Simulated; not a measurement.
# RbH6BiCs2, PBE: a self-consistent calculation at fixed positions

Program: an electronic-structure code (development build), plane waves with its own PAW datasets. The cell is a known structure type with other elements put in, then strained and with its atoms displaced. It was generated, and needn't be a real material.

## Input

Lengths are in Å, energies in eV and positions fractional. Keys for the starting density, mixing and convergence are left out.

```yaml
crystal:
  lattice:
    - [0.049332, 4.921937, 4.604549]
    - [4.705154, 0.155744, 4.498136]
    - [4.777328, 4.887699, 0.08357]
  atoms:
    - { symbol: Rb, position: [0.512557, 0.49487, 0.458516] }
    - { symbol: H, position: [0.77453, 0.234495, 0.208398] }
    - { symbol: H, position: [0.223096, 0.76379, 0.237621] }
    - { symbol: H, position: [0.264229, 0.794413, 0.741195] }
    - { symbol: H, position: [0.76198, 0.267891, 0.742363] }
    - { symbol: H, position: [0.248062, 0.21913, 0.727339] }
    - { symbol: H, position: [0.773913, 0.763946, 0.220485] }
    - { symbol: Bi, position: [0.970466, 0.036823, 0.958712] }
    - { symbol: Cs, position: [0.227728, 0.260647, 0.247946] }
    - { symbol: Cs, position: [0.82424, 0.676192, 0.75942] }
kpoints:
  mp_grid: { grid: [4, 4, 4], shift: [0.5, 0.5, 0.0] }
magnetization:
  spin_polarized: false
scf:
  occupations: { method: fermi_dirac }
  lower_state_search: "off"
hamiltonian:
  pseudopotentials: { kind: paw }
  xc: pbe
basis:
  ecutwfc: 420
```

## Result

- Free energy: -27099.0992 eV per cell, -2709.9099 eV per atom (its zero depends on the PAW datasets)
- Energy extrapolated to zero smearing: -27099.0992 eV per cell
- Valence electrons: 48
- k-points at the start of the run: 32
- Spin: not polarised

Electrons near each atom are the smooth valence density's integral over a sphere (radii in Å: Rb 1.40, H 0.66, Bi 1.40, Cs 1.40). The spheres may overlap, only waves up to 11 Å⁻¹ are summed, and the values aren't ionic charges.

| Atom | Electrons |
|---|---|
| Rb 1 | 7.55 |
| H 2 | 0.64 |
| H 3 | 0.60 |
| H 4 | 0.60 |
| H 5 | 0.63 |
| H 6 | 0.64 |
| H 7 | 0.63 |
| Bi 8 | 12.77 |
| Cs 9 | 6.69 |
| Cs 10 | 6.71 |

Long-wave Fourier components of the smooth valence density, as its integral over the cell times exp(-iG·r), in electrons:

| h k l | d, Å | Re | Im |
|---|---|---|---|
| 1 1 1 | 5.510 | 5.33 | 1.02 |
| 1 0 0 | 5.440 | 9.00 | 2.01 |
| 0 0 1 | 5.380 | 5.60 | 1.25 |
| 0 1 0 | 5.275 | 2.26 | -3.43 |
| 1 0 1 | 4.823 | 8.06 | 7.97 |
| 0 1 1 | 4.715 | 8.61 | 0.47 |
| 1 1 0 | 4.507 | 8.30 | -1.65 |
| 1 1 2 | 3.416 | 18.0 | 6.41 |
| 2 1 1 | 3.362 | 17.9 | 2.48 |
| 1 -1 0 | 3.329 | 16.7 | 0.42 |
| 1 0 -1 | 3.267 | 18.1 | -2.27 |
| 1 2 1 | 3.249 | 18.2 | 2.13 |
| 0 1 -1 | 3.228 | 16.6 | -3.52 |
| 2 1 2 | 2.937 | 5.04 | 2.82 |

This state isn't known to be the ground state.
